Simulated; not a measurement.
# NiMn3N, a composed functional: a self-consistent calculation at fixed positions

Program: an electronic-structure code (development build), plane waves with its own PAW datasets. The cell is strained, with displaced atoms. It was generated, and needn't be a real material.

## Input

Lengths are in Å, energies in eV and positions fractional. Keys for the starting density, mixing and convergence are left out.

```yaml
crystal:
  lattice:
    - [3.993955, 0.01724, 0.011895]
    - [0.01724, 3.997483, 0.033461]
    - [0.011895, 0.033461, 4.024213]
  atoms:
    - { symbol: Ni, position: [0.941254, 0.948268, 0.030155], spin: 2.0 }
    - { symbol: Mn, position: [0.968175, 0.518386, 0.503591], spin: 4.5 }
    - { symbol: Mn, position: [0.46534, 0.993792, 0.487301], spin: 4.5 }
    - { symbol: Mn, position: [0.443806, 0.461969, 0.955331], spin: 4.5 }
    - { symbol: "N", position: [0.454636, 0.504748, 0.472431] }
kpoints:
  mp_grid: { grid: [3, 3, 3], shift: [0, 0, 0] }
magnetization:
  spin_polarized: true
scf:
  occupations: { method: fermi_dirac }
hamiltonian:
  pseudopotentials: { kind: paw }
  xc:
    exchange: hjs_pbesol
    correlation: pbesol
    exx: { coeff: 0.183, omega: 0.235 }
basis:
  ecutwfc: 420
```

## Result

The hybrid ran on the mesh above. Its free energy and density were then corrected to a 5×5×5 mesh, by adding the change that a PBEsol run showed between the two meshes.

- Free energy: -17814.1621 eV per cell, -3562.8324 eV per atom (its zero depends on the PAW datasets)
- Valence electrons: 68
- k-points at the start of the run: 14
- Spin: collinear
- Total spin moment of the cell: about 3.9 μB

Electrons near each atom are the smooth valence density's integral over a sphere (radii in Å: Ni 1.38, Mn 1.40, N 1.02). The spheres may overlap, only waves up to 11 Å⁻¹ are summed, and the values aren't ionic charges. The spin moments are the program's own, from other spheres that don't overlap.

| Atom | Electrons | Spin moment, μB |
|---|---|---|
| Ni 1 | 17.47 | 0.36 |
| Mn 2 | 14.63 | 3.34 |
| Mn 3 | 14.58 | 3.37 |
| Mn 4 | 14.51 | -3.37 |
| N 5 | 5.12 | -0.04 |

Long-wave Fourier components of the smooth valence density, as the integral over the cell of the density times exp(-iG·r), in electrons:

| h k l | d, Å | Re | Im |
|---|---|---|---|
| 0 0 1 | 4.024 | -1.30 | -0.95 |
| 0 1 0 | 3.997 | -0.99 | 4.05 |
| 1 0 0 | 3.994 | -0.68 | 0.07 |
| 0 1 1 | 2.860 | 7.71 | -5.31 |
| 1 0 1 | 2.843 | 7.66 | -0.94 |
| 1 1 0 | 2.837 | 1.99 | 11.5 |
| 1 0 -1 | 2.826 | 4.64 | 5.86 |
| 1 -1 0 | 2.813 | 6.91 | -2.14 |
| 0 1 -1 | 2.812 | 4.68 | 5.77 |
| 1 1 1 | 2.336 | 30.2 | 14.6 |
| 1 -1 -1 | 2.314 | 33.8 | 4.60 |
| 1 1 -1 | 2.302 | 29.8 | 13.8 |
| 1 -1 1 | 2.297 | 33.5 | 5.00 |
| 0 0 2 | 2.012 | 33.1 | 1.69 |

This state isn't known to be the ground state. The atoms' spin moments are those before the correction to the finer mesh.
